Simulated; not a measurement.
# Si2Pt6Na2, a composed functional: a self-consistent calculation at fixed positions

Program: an electronic-structure code (development build), plane waves with its own PAW datasets. The cell is a known structure type with other elements put in, then strained and with its atoms displaced. It was generated, and needn't be a real material.

## Input

Lengths are in Å, energies in eV and positions fractional. Keys for the starting density, mixing and convergence are left out.

```yaml
crystal:
  lattice:
    - [2.781783, 4.790037, 0.018718]
    - [-2.87255, 4.842441, 0.02297]
    - [-0.004219, 0.023882, 5.802538]
  atoms:
    - { symbol: Si, position: [0.355598, 0.316491, 0.515143] }
    - { symbol: Si, position: [0.614531, 0.67762, 0.511386] }
    - { symbol: Pt, position: [0.553962, 0.4834, 0.259138] }
    - { symbol: Pt, position: [0.498844, 0.972949, 0.207547] }
    - { symbol: Pt, position: [0.033532, 0.505901, 0.242864] }
    - { symbol: Pt, position: [0.023725, 0.473332, 0.737965] }
    - { symbol: Pt, position: [0.52425, 0.950244, 0.750171] }
    - { symbol: Pt, position: [0.507568, 0.512673, 0.786334] }
    - { symbol: Na, position: [0.009177, 0.986107, 0.029226] }
    - { symbol: Na, position: [0.97205, 0.980329, 0.485637] }
kpoints:
  mp_grid: { grid: [4, 4, 3], shift: [0.0, 0.5, 0.5] }
magnetization:
  spin_polarized: false
scf:
  occupations: { method: gaussian, width: 0.0698 }
  lower_state_search: "off"
hamiltonian:
  pseudopotentials: { kind: paw }
  xc:
    exchange: { pbe: { weight: 1.0, kappa: 1.108, mu: 0.2643 } }
    correlation: pbe
basis:
  ecutwfc: 420
```

## Result

- Free energy: -79892.2546 eV per cell, -7989.2255 eV per atom (its zero depends on the PAW datasets)
- Energy extrapolated to zero smearing: -79892.2521 eV per cell
- Valence electrons: 134
- k-points at the start of the run: 24
- Spin: not polarised

Electrons near each atom are the smooth valence density's integral over a sphere (radii in Å: Si 1.40, Pt 1.40, Na 1.40). The spheres may overlap, only waves up to 11 Å⁻¹ are summed, and the values aren't ionic charges.

| Atom | Electrons |
|---|---|
| Si 1 | 5.28 |
| Si 2 | 6.80 |
| Pt 3 | 17.56 |
| Pt 4 | 17.21 |
| Pt 5 | 17.17 |
| Pt 6 | 17.36 |
| Pt 7 | 17.63 |
| Pt 8 | 17.46 |
| Na 9 | 8.43 |
| Na 10 | 8.42 |

Long-wave Fourier components of the smooth valence density, as its integral over the cell times exp(-iG·r), in electrons:

| h k l | d, Å | Re | Im |
|---|---|---|---|
| 0 0 1 | 5.802 | 0.44 | -1.58 |
| 0 1 0 | 4.916 | -16.7 | 6.39 |
| 1 0 0 | 4.836 | -16.7 | 3.01 |
| 1 1 0 | 4.816 | -15.6 | -4.55 |
| 0 1 1 | 3.761 | 1.77 | -0.81 |
| 0 1 -1 | 3.741 | 4.44 | 2.44 |
| 1 1 1 | 3.721 | 2.86 | -5.30 |
| 1 0 1 | 3.721 | -2.53 | -4.35 |
| 1 0 -1 | 3.709 | -4.42 | 1.14 |
| 1 1 -1 | 3.690 | -1.27 | 0.55 |
| 0 0 2 | 2.901 | -45.9 | -3.63 |
| 1 -1 0 | 2.827 | -5.12 | 6.91 |
| 1 2 0 | 2.814 | -5.06 | -2.01 |
| 2 1 0 | 2.769 | -3.79 | 18.1 |

This state isn't known to be the ground state.
